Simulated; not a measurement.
# Ba3Zr2Te7, r2SCAN: a self-consistent calculation at fixed positions

Program: an electronic-structure code (development build), plane waves with its own PAW datasets. The cell is a known structure type with other elements put in, at an estimated volume. It was generated, and needn't be a real material.

## Input

Lengths are in Å, energies in eV and positions fractional. Keys for the starting density, mixing and convergence are left out.

```yaml
crystal:
  lattice:
    - [0.0, 5.4016, 0.0]
    - [5.4016, 0.0, 0.0]
    - [2.7008, 2.7008, -13.779845]
  atoms:
    - { symbol: Ba, position: [0.0, 0.0, 0.0] }
    - { symbol: Ba, position: [0.1818, 0.1818, 0.6364] }
    - { symbol: Ba, position: [0.8182, 0.8182, 0.3636] }
    - { symbol: Zr, position: [0.40042, 0.40042, 0.19916] }
    - { symbol: Zr, position: [0.59958, 0.59958, 0.80084] }
    - { symbol: Te, position: [0.9048, 0.4048, 0.1904] }
    - { symbol: Te, position: [0.4048, 0.9048, 0.1904] }
    - { symbol: Te, position: [0.0952, 0.5952, 0.8096] }
    - { symbol: Te, position: [0.5952, 0.0952, 0.8096] }
    - { symbol: Te, position: [0.3023, 0.3023, 0.3954] }
    - { symbol: Te, position: [0.6977, 0.6977, 0.6046] }
    - { symbol: Te, position: [0.5, 0.5, 0.0] }
kpoints:
  mp_grid: { grid: [4, 4, 2], shift: [0.5, 0.5, 0.5] }
magnetization:
  spin_polarized: false
scf:
  occupations: { method: methfessel_paxton, width: 0.0546 }
  lower_state_search: "off"
hamiltonian:
  pseudopotentials: { kind: paw }
  xc: r2scan
basis:
  ecutwfc: 500
```

## Result

- Free energy: -75263.5112 eV per cell, -6271.9593 eV per atom (its zero depends on the PAW datasets)
- Energy extrapolated to zero smearing: -75263.5112 eV per cell
- Valence electrons: 166
- k-points at the start of the run: 10
- Spin: not polarised

Electrons near each atom are the smooth valence density's integral over a sphere (radii in Å: Ba 1.40, Zr 1.40, Te 1.40). The spheres may overlap, only waves up to 11 Å⁻¹ are summed, and the values aren't ionic charges.

| Atom | Electrons |
|---|---|
| Ba 1 | 7.28 |
| Ba 2 | 7.31 |
| Ba 3 | 7.31 |
| Zr 4 | 10.20 |
| Zr 5 | 10.20 |
| Te 6 | 14.38 |
| Te 7 | 14.38 |
| Te 8 | 14.38 |
| Te 9 | 14.38 |
| Te 10 | 14.26 |
| Te 11 | 14.26 |
| Te 12 | 14.35 |

Long-wave Fourier components of the smooth valence density, as its integral over the cell times exp(-iG·r), in electrons:

| h k l | d, Å | Re | Im |
|---|---|---|---|
| 0 0 1 | 13.780 | 18.0 | 0.00 |
| 0 0 2 | 6.890 | -31.1 | 0.00 |
| 0 1 0 | 5.301 | -24.6 | 0.00 |
| 0 1 1 | 5.301 | -24.6 | 0.00 |
| 1 0 0 | 5.301 | -24.6 | 0.00 |
| 1 0 1 | 5.301 | -24.6 | 0.00 |
| 0 1 2 | 4.656 | 8.07 | 0.00 |
| 0 1 -1 | 4.656 | 8.07 | 0.00 |
| 1 0 2 | 4.656 | 8.07 | 0.00 |
| 1 0 -1 | 4.656 | 8.07 | 0.00 |
| 0 0 3 | 4.593 | -20.9 | 0.00 |
| 0 1 3 | 3.858 | -6.17 | 0.00 |
| 0 1 -2 | 3.858 | -6.17 | 0.00 |
| 1 0 3 | 3.858 | -6.17 | 0.00 |

This state isn't known to be the ground state.
